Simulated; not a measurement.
# S8Cu4Sm4, r2SCAN: a self-consistent calculation at fixed positions

Program: an electronic-structure code (development build), plane waves with its own PAW datasets. The cell is a known structure type with other elements put in, at an estimated volume. It was generated, and needn't be a real material.

## Input

Lengths are in Å, energies in eV and positions fractional. Keys for the starting density, mixing and convergence are left out.

```yaml
crystal:
  lattice:
    - [6.481263, 0.0, 0.0]
    - [0.0, 7.178445, 0.0]
    - [-0.851787, 0.0, 6.823961]
  atoms:
    - { symbol: S, position: [0.0984, 0.38962, 0.2814] }
    - { symbol: S, position: [0.9016, 0.88962, 0.2186] }
    - { symbol: S, position: [0.9016, 0.61038, 0.7186] }
    - { symbol: S, position: [0.0984, 0.11038, 0.7814] }
    - { symbol: Cu, position: [0.0755, 0.6604, 0.0504] }
    - { symbol: Cu, position: [0.9245, 0.1604, 0.4496] }
    - { symbol: Cu, position: [0.9245, 0.3396, 0.9496] }
    - { symbol: Cu, position: [0.0755, 0.8396, 0.5504] }
    - { symbol: Sm, position: [0.30583, 0.04681, 0.19861] }
    - { symbol: Sm, position: [0.69417, 0.54681, 0.30139] }
    - { symbol: Sm, position: [0.69417, 0.95319, 0.80139] }
    - { symbol: Sm, position: [0.30583, 0.45319, 0.69861] }
    - { symbol: S, position: [0.5768, 0.27476, 0.9992] }
    - { symbol: S, position: [0.4232, 0.77476, 0.5008] }
    - { symbol: S, position: [0.4232, 0.72524, 0.0008] }
    - { symbol: S, position: [0.5768, 0.22524, 0.4992] }
kpoints:
  mp_grid: { grid: [3, 3, 3], shift: [0.0, 0.5, 0.0] }
magnetization:
  spin_polarized: false
scf:
  occupations: { method: gaussian, width: 0.0695 }
  lower_state_search: standard
hamiltonian:
  pseudopotentials: { kind: paw }
  xc: r2scan
basis:
  ecutwfc: 500
```

## Result

- Free energy: -66807.7781 eV per cell, -4175.4861 eV per atom (its zero depends on the PAW datasets)
- Energy extrapolated to zero smearing: -66807.7383 eV per cell
- Valence electrons: 188
- k-points at the start of the run: 10
- Spin: not polarised

Electrons near each atom are the smooth valence density's integral over a sphere (radii in Å: S 1.32, Cu 1.40, Sm 1.40). The spheres may overlap, only waves up to 11 Å⁻¹ are summed, and the values aren't ionic charges.

| Atom | Electrons |
|---|---|
| S 1 | 5.43 |
| S 2 | 5.43 |
| S 3 | 5.43 |
| S 4 | 5.43 |
| Cu 5 | 18.58 |
| Cu 6 | 18.58 |
| Cu 7 | 18.58 |
| Cu 8 | 18.58 |
| Sm 9 | 13.61 |
| Sm 10 | 13.61 |
| Sm 11 | 13.61 |
| Sm 12 | 13.61 |
| S 13 | 5.45 |
| S 14 | 5.45 |
| S 15 | 5.45 |
| S 16 | 5.45 |

Long-wave Fourier components of the smooth valence density, as its integral over the cell times exp(-iG·r), in electrons:

| h k l | d, Å | Re | Im |
|---|---|---|---|
| 1 0 0 | 6.431 | 43.0 | 0.00 |
| 0 1 1 | 4.946 | -19.7 | 0.00 |
| 0 1 -1 | 4.946 | -19.7 | 0.00 |
| 1 1 0 | 4.790 | 14.7 | 0.00 |
| 1 -1 0 | 4.790 | -14.7 | 0.00 |
| 1 1 -1 | 4.103 | -4.08 | 0.00 |
| 1 -1 -1 | 4.103 | -4.08 | 0.00 |
| 1 1 1 | 3.761 | -53.5 | 0.00 |
| 1 -1 1 | 3.761 | -53.5 | 0.00 |
| 0 2 0 | 3.589 | -4.23 | 0.00 |
| 0 0 2 | 3.412 | 19.6 | 0.00 |
| 2 0 0 | 3.216 | 17.6 | 0.00 |
| 1 0 -2 | 3.182 | 67.7 | 0.00 |
| 0 2 1 | 3.177 | -24.7 | 0.00 |

This state isn't known to be the ground state.
